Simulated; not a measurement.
# TiInAu2, r2SCANh: a self-consistent calculation at fixed positions

Program: an electronic-structure code (development build), plane waves with its own PAW datasets. The cell is strained, with displaced atoms. It was generated, and needn't be a real material.

## Input

Lengths are in Å, energies in eV and positions fractional. Keys for the starting density, mixing and convergence are left out.

```yaml
crystal:
  lattice:
    - [0.005894, 3.286996, 3.309394]
    - [3.274119, 0.037332, 3.277956]
    - [3.331621, 3.313061, -0.020171]
  atoms:
    - { symbol: Ti, position: [0.473621, 0.485394, 0.473951], spin: 1.0 }
    - { symbol: In, position: [0.04986, 0.965009, 0.016825] }
    - { symbol: Au, position: [0.238673, 0.220805, 0.314984] }
    - { symbol: Au, position: [0.751985, 0.780798, 0.741693] }
kpoints:
  mp_grid: { grid: [3, 3, 3], shift: [0, 0, 0] }
magnetization:
  spin_polarized: true
scf:
  occupations: { method: fermi_dirac }
hamiltonian:
  pseudopotentials: { kind: paw }
  xc: r2scanh
basis:
  ecutwfc: 500
```

## Result

The hybrid ran on the mesh above. Its free energy and density were then corrected to a 5×5×5 mesh, by adding the change that an r2SCAN run showed between the two meshes.

- Free energy: -34440.9591 eV per cell, -8610.2398 eV per atom (its zero depends on the PAW datasets)
- Valence electrons: 63
- k-points at the start of the run: 14
- Spin: collinear, with every site's spin moment under 0.01 μB

Electrons near each atom are the smooth valence density's integral over a sphere (radii in Å: Ti 1.40, In 1.40, Au 1.40). The spheres may overlap, only waves up to 11 Å⁻¹ are summed, and the values aren't ionic charges.

| Atom | Electrons |
|---|---|
| Ti 1 | 10.81 |
| In 2 | 11.63 |
| Au 3 | 18.07 |
| Au 4 | 18.05 |

Long-wave Fourier components of the smooth valence density, as its integral over the cell times exp(-iG·r), in electrons:

| h k l | d, Å | Re | Im |
|---|---|---|---|
| 0 0 1 | 3.845 | -5.69 | -1.25 |
| 1 1 1 | 3.813 | 1.12 | -5.35 |
| 1 0 0 | 3.804 | 1.37 | -4.18 |
| 0 1 0 | 3.756 | 5.52 | 1.15 |
| 1 1 0 | 3.303 | -9.10 | 0.65 |
| 0 1 1 | 3.299 | -9.32 | 7.58 |
| 1 0 1 | 3.281 | -9.85 | 2.94 |
| 1 0 -1 | 2.353 | 28.4 | 2.37 |
| 1 1 2 | 2.349 | 26.9 | -4.27 |
| 2 1 1 | 2.332 | 27.4 | -1.89 |
| 0 1 -1 | 2.324 | 27.0 | 4.20 |
| 1 2 1 | 2.316 | 27.7 | 0.15 |
| 1 -1 0 | 2.304 | 27.7 | -1.88 |
| 0 1 2 | 2.007 | 3.90 | -3.30 |

This state isn't known to be the ground state.
